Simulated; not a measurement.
# BaSnAg2Se4, r2SCAN: a self-consistent calculation at fixed positions

Program: an electronic-structure code (development build), plane waves with its own PAW datasets. The cell is a slab in vacuum. It was generated, and needn't be a real material.

## Input

Lengths are in Å, energies in eV and positions fractional. Keys for the starting density, mixing and convergence are left out.

```yaml
crystal:
  lattice:
    - [6.672203, 0.0, 0.0]
    - [-2.415205, 6.181764, 0.0]
    - [0.0, 0.0, 16.467736]
  atoms:
    - { symbol: Ba, position: [0.390874, 0.580748, 0.307333] }
    - { symbol: Sn, position: [0.674133, 0.334173, 0.138821] }
    - { symbol: Ag, position: [0.360167, 0.630988, 0.039868] }
    - { symbol: Ag, position: [0.97623, 0.967952, 0.244228] }
    - { symbol: Se, position: [0.112036, 0.330986, 0.147161] }
    - { symbol: Se, position: [0.521946, 0.101471, 0.016743] }
    - { symbol: Se, position: [0.470083, 0.146571, 0.281554] }
    - { symbol: Se, position: [0.708491, 0.661794, 0.122524] }
kpoints:
  mp_grid: { grid: [3, 3, 1], shift: [0.0, 0.5, 0.0] }
magnetization:
  spin_polarized: false
scf:
  occupations: { method: fermi_dirac }
  lower_state_search: "off"
hamiltonian:
  pseudopotentials: { kind: paw }
  xc: r2scan
basis:
  ecutwfc: 500
```

## Result

- Free energy: -49124.1903 eV per cell, -6140.5238 eV per atom (its zero depends on the PAW datasets)
- Energy extrapolated to zero smearing: -49124.1666 eV per cell
- Valence electrons: 126
- k-points at the start of the run: 5
- Spin: not polarised

Electrons near each atom are the smooth valence density's integral over a sphere (radii in Å: Ba 1.40, Sn 1.40, Ag 1.40, Se 1.40). The spheres may overlap, only waves up to 11 Å⁻¹ are summed, and the values aren't ionic charges.

| Atom | Electrons |
|---|---|
| Ba 1 | 7.30 |
| Sn 2 | 12.48 |
| Ag 3 | 17.86 |
| Ag 4 | 17.82 |
| Se 5 | 14.93 |
| Se 6 | 14.91 |
| Se 7 | 14.95 |
| Se 8 | 15.37 |

Long-wave Fourier components of the smooth valence density, as its integral over the cell times exp(-iG·r), in electrons:

| h k l | d, Å | Re | Im |
|---|---|---|---|
| 0 0 1 | 16.468 | 58.0 | -83.4 |
| 0 0 2 | 8.234 | -13.6 | -44.1 |
| 1 0 0 | 6.215 | -26.5 | -0.66 |
| 0 1 0 | 6.182 | -1.10 | -11.8 |
| 1 0 1 | 5.814 | -15.8 | 6.96 |
| 1 0 -1 | 5.814 | -21.4 | -1.88 |
| 0 1 1 | 5.787 | -23.8 | -3.02 |
| 0 1 -1 | 5.787 | -0.10 | 1.84 |
| 1 -1 0 | 5.495 | 8.23 | 2.32 |
| 0 0 3 | 5.489 | 5.13 | -5.34 |
| 1 -1 1 | 5.213 | -9.17 | -8.72 |
| 1 -1 -1 | 5.213 | -2.56 | 26.1 |
| 1 0 2 | 4.960 | -11.8 | -8.26 |
| 1 0 -2 | 4.960 | -36.5 | -1.27 |

This state isn't known to be the ground state.
